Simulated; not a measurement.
# Ga2H2Ge2Ca2, a composed functional: a self-consistent calculation at fixed positions

Program: an electronic-structure code (development build), plane waves with its own PAW datasets. The cell is a slab in vacuum. It was generated, and needn't be a real material.

## Input

Lengths are in Å, energies in eV and positions fractional. Keys for the starting density, mixing and convergence are left out.

```yaml
crystal:
  lattice:
    - [4.22797, 0.0, 0.0]
    - [0.200958, -8.681281, 0.0]
    - [0.0, 0.0, 20.33872453]
  atoms:
    - { symbol: Ga, position: [0.129642, 0.509918, 0.41792198] }
    - { symbol: Ga, position: [0.679759, 0.1839, 0.51636155] }
    - { symbol: H, position: [0.189451, 0.653218, 0.49141081] }
    - { symbol: H, position: [0.676632, 0.289001, 0.58207802] }
    - { symbol: Ge, position: [0.164061, 0.282647, 0.44155943] }
    - { symbol: Ge, position: [0.659796, 0.912476, 0.54983747] }
    - { symbol: Ca, position: [0.168025, 0.887798, 0.42841471] }
    - { symbol: Ca, position: [0.679344, 0.539368, 0.53451931] }
kpoints:
  mp_grid: { grid: [4, 2, 1], shift: [0.5, 0.0, 0.0] }
magnetization:
  spin_polarized: false
scf:
  occupations: { method: fermi_dirac }
  lower_state_search: "off"
hamiltonian:
  pseudopotentials: { kind: paw }
  xc: { exchange: r2scan, correlation: pbesol }
efield:
  axis: 3
  dipole_correction: true
basis:
  ecutwfc: 500
```

## Result

- Free energy: -19887.1592 eV per cell, -2485.8949 eV per atom (its zero depends on the PAW datasets)
- Energy extrapolated to zero smearing: -19887.1091 eV per cell
- Valence electrons: 76
- k-points at the start of the run: 4
- Spin: not polarised

Electrons near each atom are the smooth valence density's integral over a sphere (radii in Å: Ga 1.40, H 0.66, Ge 1.40, Ca 1.40). The spheres may overlap, only waves up to 11 Å⁻¹ are summed, and the values aren't ionic charges.

| Atom | Electrons |
|---|---|
| Ga 1 | 12.25 |
| Ga 2 | 12.06 |
| H 3 | 0.63 |
| H 4 | 0.69 |
| Ge 5 | 13.19 |
| Ge 6 | 12.68 |
| Ca 7 | 8.27 |
| Ca 8 | 8.32 |

Long-wave Fourier components of the smooth valence density, as the integral over the cell of the density times exp(-iG·r), in electrons:

| h k l | d, Å | Re | Im |
|---|---|---|---|
| 0 0 1 | 20.339 | -70.4 | -7.45 |
| 0 0 2 | 10.169 | 55.3 | 12.0 |
| 0 1 0 | 8.681 | -1.32 | -8.83 |
| 0 1 1 | 7.984 | -2.26 | 15.1 |
| 0 1 -1 | 7.984 | 3.30 | 2.36 |
| 0 0 3 | 6.780 | -34.8 | -11.9 |
| 0 1 2 | 6.603 | 6.79 | -19.6 |
| 0 1 -2 | 6.603 | -3.77 | 2.59 |
| 0 1 3 | 5.343 | -11.1 | 20.9 |
| 0 1 -3 | 5.343 | 3.32 | -5.02 |
| 0 0 4 | 5.085 | 13.9 | 7.15 |
| 0 1 4 | 4.388 | 14.0 | -19.2 |
| 0 1 -4 | 4.388 | -2.68 | 4.86 |
| 0 2 0 | 4.341 | 3.87 | 8.77 |

This state isn't known to be the ground state.
